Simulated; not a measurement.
# Rb2CoF6, r2SCAN: a self-consistent calculation at fixed positions

Program: an electronic-structure code (development build), plane waves with its own PAW datasets. The cell is a known structure type with other elements put in, at an estimated volume. It was generated, and needn't be a real material.

## Input

Lengths are in Å, energies in eV and positions fractional. Keys for the starting density, mixing and convergence are left out.

```yaml
crystal:
  lattice:
    - [0.0, 4.228658, 4.228658]
    - [4.228658, 0.0, 4.228658]
    - [4.228658, 4.228658, 0.0]
  atoms:
    - { symbol: Rb, position: [0.25, 0.25, 0.25] }
    - { symbol: Rb, position: [0.75, 0.75, 0.75] }
    - { symbol: Co, position: [0.0, 0.0, 0.0] }
    - { symbol: F, position: [0.795, 0.205, 0.205] }
    - { symbol: F, position: [0.205, 0.795, 0.205] }
    - { symbol: F, position: [0.205, 0.795, 0.795] }
    - { symbol: F, position: [0.795, 0.205, 0.795] }
    - { symbol: F, position: [0.205, 0.205, 0.795] }
    - { symbol: F, position: [0.795, 0.795, 0.205] }
kpoints:
  mp_grid: { grid: [4, 4, 4], shift: [0.0, 0.0, 0.0] }
magnetization:
  spin_polarized: false
scf:
  occupations: { method: fermi_dirac }
  lower_state_search: "off"
hamiltonian:
  pseudopotentials: { kind: paw }
  xc: r2scan
total_charge: 1
basis:
  ecutwfc: 500
```

## Result

- Free energy: -16552.5671 eV per cell, -1839.1741 eV per atom (its zero depends on the PAW datasets)
- Energy extrapolated to zero smearing: -16552.3808 eV per cell
- Valence electrons: 76
- k-points at the start of the run: 8
- Spin: not polarised

Electrons near each atom are the smooth valence density's integral over a sphere (radii in Å: Rb 1.40, Co 1.39, F 0.96). The spheres may overlap, only waves up to 11 Å⁻¹ are summed, and the values aren't ionic charges.

| Atom | Electrons |
|---|---|
| Rb 1 | 7.45 |
| Rb 2 | 7.45 |
| Co 3 | 19.81 |
| F 4 | 6.69 |
| F 5 | 6.69 |
| F 6 | 6.69 |
| F 7 | 6.69 |
| F 8 | 6.69 |
| F 9 | 6.69 |

Long-wave Fourier components of the smooth valence density, as its integral over the cell times exp(-iG·r), in electrons:

| h k l | d, Å | Re | Im |
|---|---|---|---|
| 0 0 1 | 4.883 | 25.2 | 0.00 |
| 0 1 0 | 4.883 | 25.2 | 0.00 |
| 1 0 0 | 4.883 | 25.2 | 0.00 |
| 1 1 1 | 4.883 | 25.2 | 0.00 |
| 0 1 1 | 4.229 | 16.6 | 0.00 |
| 1 0 1 | 4.229 | 16.6 | 0.00 |
| 1 1 0 | 4.229 | 16.6 | 0.00 |
| 0 1 -1 | 2.990 | 13.0 | 0.00 |
| 1 0 -1 | 2.990 | 13.0 | 0.00 |
| 1 1 2 | 2.990 | 13.0 | 0.00 |
| 1 -1 0 | 2.990 | 13.0 | 0.00 |
| 1 2 1 | 2.990 | 13.0 | 0.00 |
| 2 1 1 | 2.990 | 13.0 | 0.00 |
| 0 1 2 | 2.550 | 9.23 | 0.00 |

This state isn't known to be the ground state.
